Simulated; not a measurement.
# Sn2Lu2Ag2, PBE: a self-consistent calculation at fixed positions

Program: an electronic-structure code (development build), plane waves with its own PAW datasets. The cell matches entry 7209347 of the Crystallography Open Database, at 1.035 times its volume per atom.

## Input

Lengths are in Å, energies in eV and positions fractional. Keys for the starting density, mixing and convergence are left out.

```yaml
crystal:
  lattice:
    - [4.688566, 0.0, 0.0]
    - [-2.344283, 4.060419, 0.0]
    - [0.0, 0.0, 7.315578]
  atoms:
    - { symbol: Sn, position: [0.3333, 0.6667, 0.279] }
    - { symbol: Sn, position: [0.6666, 0.3333, 0.779] }
    - { symbol: Lu, position: [0.0, 0.0, 0.0] }
    - { symbol: Lu, position: [0.0, 0.0, 0.5] }
    - { symbol: Ag, position: [0.3333, 0.6667, 0.685] }
    - { symbol: Ag, position: [0.6666, 0.3333, 0.185] }
kpoints:
  mp_grid: { grid: [5, 5, 3], shift: [0.0, 0.0, 0.0] }
magnetization:
  spin_polarized: false
scf:
  occupations: { method: gaussian, width: 0.0108 }
  lower_state_search: "off"
hamiltonian:
  pseudopotentials: { kind: paw }
  xc: pbe
basis:
  ecutwfc: 420
```

## Result

- Free energy: -56697.3739 eV per cell, -9449.5623 eV per atom (its zero depends on the PAW datasets)
- Energy extrapolated to zero smearing: -56697.3739 eV per cell
- Valence electrons: 116
- k-points at the start of the run: 24
- Spin: not polarised

Electrons near each atom are the smooth valence density's integral over a sphere (radii in Å: Sn 1.40, Lu 1.40, Ag 1.40). The spheres may overlap, only waves up to 11 Å⁻¹ are summed, and the values aren't ionic charges.

| Atom | Electrons |
|---|---|
| Sn 1 | 12.39 |
| Sn 2 | 12.39 |
| Lu 3 | 22.80 |
| Lu 4 | 22.80 |
| Ag 5 | 18.20 |
| Ag 6 | 18.20 |

Long-wave Fourier components of the smooth valence density, as its integral over the cell times exp(-iG·r), in electrons:

| h k l | d, Å | Re | Im |
|---|---|---|---|
| 0 1 0 | 4.060 | 14.4 | 0.00 |
| 1 0 0 | 4.060 | 14.4 | -0.01 |
| 1 -1 0 | 4.060 | 14.4 | -0.01 |
| 0 0 2 | 3.658 | 0.55 | -14.1 |
| 0 1 1 | 3.550 | -6.45 | -12.6 |
| 0 1 -1 | 3.550 | 6.45 | -12.6 |
| 1 0 1 | 3.550 | 6.45 | 12.6 |
| 1 0 -1 | 3.550 | -6.45 | 12.6 |
| 1 -1 1 | 3.550 | -6.45 | -12.6 |
| 1 -1 -1 | 3.550 | 6.45 | -12.6 |
| 0 1 2 | 2.718 | 47.1 | 5.82 |
| 0 1 -2 | 2.718 | 47.1 | -5.82 |
| 1 0 2 | 2.718 | 47.1 | 5.82 |
| 1 0 -2 | 2.718 | 47.1 | -5.81 |

This state isn't known to be the ground state.
